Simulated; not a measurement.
# Ga4Zr2, PBE: a self-consistent calculation at fixed positions

Program: an electronic-structure code (development build), plane waves with its own PAW datasets. The cell matches entry 1522709 of the Crystallography Open Database, at 1.020 times its volume per atom.

## Input

Lengths are in Å, energies in eV and positions fractional. Keys for the starting density, mixing and convergence are left out.

```yaml
crystal:
  lattice:
    - [0.0, 4.020981, 0.0]
    - [6.490551, -2.01049, 0.0]
    - [0.0, 0.0, -4.150852]
  atoms:
    - { symbol: Ga, position: [0.0, 0.0, 0.0] }
    - { symbol: Ga, position: [0.176, 0.352, 0.5] }
    - { symbol: Ga, position: [0.824, 0.648, 0.5] }
    - { symbol: Ga, position: [0.5, 1.0, 0.5] }
    - { symbol: Zr, position: [0.351, 0.702, 0.0] }
    - { symbol: Zr, position: [0.649, 0.298, 0.0] }
kpoints:
  mp_grid: { grid: [5, 3, 4], shift: [0.5, 0.0, 0.5] }
magnetization:
  spin_polarized: false
scf:
  occupations: { method: fermi_dirac }
  lower_state_search: "off"
hamiltonian:
  pseudopotentials: { kind: paw }
  xc: pbe
basis:
  ecutwfc: 420
```

## Result

- Free energy: -23503.2214 eV per cell, -3917.2036 eV per atom (its zero depends on the PAW datasets)
- Energy extrapolated to zero smearing: -23503.1918 eV per cell
- Valence electrons: 76
- k-points at the start of the run: 16
- Spin: not polarised

Electrons near each atom are the smooth valence density's integral over a sphere (radii in Å: Ga 1.40, Zr 1.40). The spheres may overlap, only waves up to 11 Å⁻¹ are summed, and the values aren't ionic charges.

| Atom | Electrons |
|---|---|
| Ga 1 | 12.11 |
| Ga 2 | 12.08 |
| Ga 3 | 12.08 |
| Ga 4 | 12.08 |
| Zr 5 | 10.06 |
| Zr 6 | 10.06 |

Long-wave Fourier components of the smooth valence density, as its integral over the cell times exp(-iG·r), in electrons:

| h k l | d, Å | Re | Im |
|---|---|---|---|
| 0 1 0 | 6.491 | 3.50 | 0.00 |
| 0 0 1 | 4.151 | -4.92 | 0.00 |
| 1 0 0 | 3.841 | 0.17 | 0.00 |
| 1 -1 0 | 3.841 | 0.17 | 0.00 |
| 0 1 1 | 3.497 | 7.66 | 0.00 |
| 0 1 -1 | 3.497 | 7.66 | 0.00 |
| 0 2 0 | 3.245 | 2.85 | 0.00 |
| 1 1 0 | 2.946 | -6.94 | 0.00 |
| 1 -2 0 | 2.946 | -6.93 | 0.00 |
| 1 0 1 | 2.819 | 3.24 | 0.00 |
| 1 0 -1 | 2.819 | 3.24 | 0.00 |
| 1 -1 1 | 2.819 | 3.24 | 0.00 |
| 1 -1 -1 | 2.819 | 3.24 | 0.00 |
| 0 2 1 | 2.557 | -3.09 | 0.00 |

This state isn't known to be the ground state.
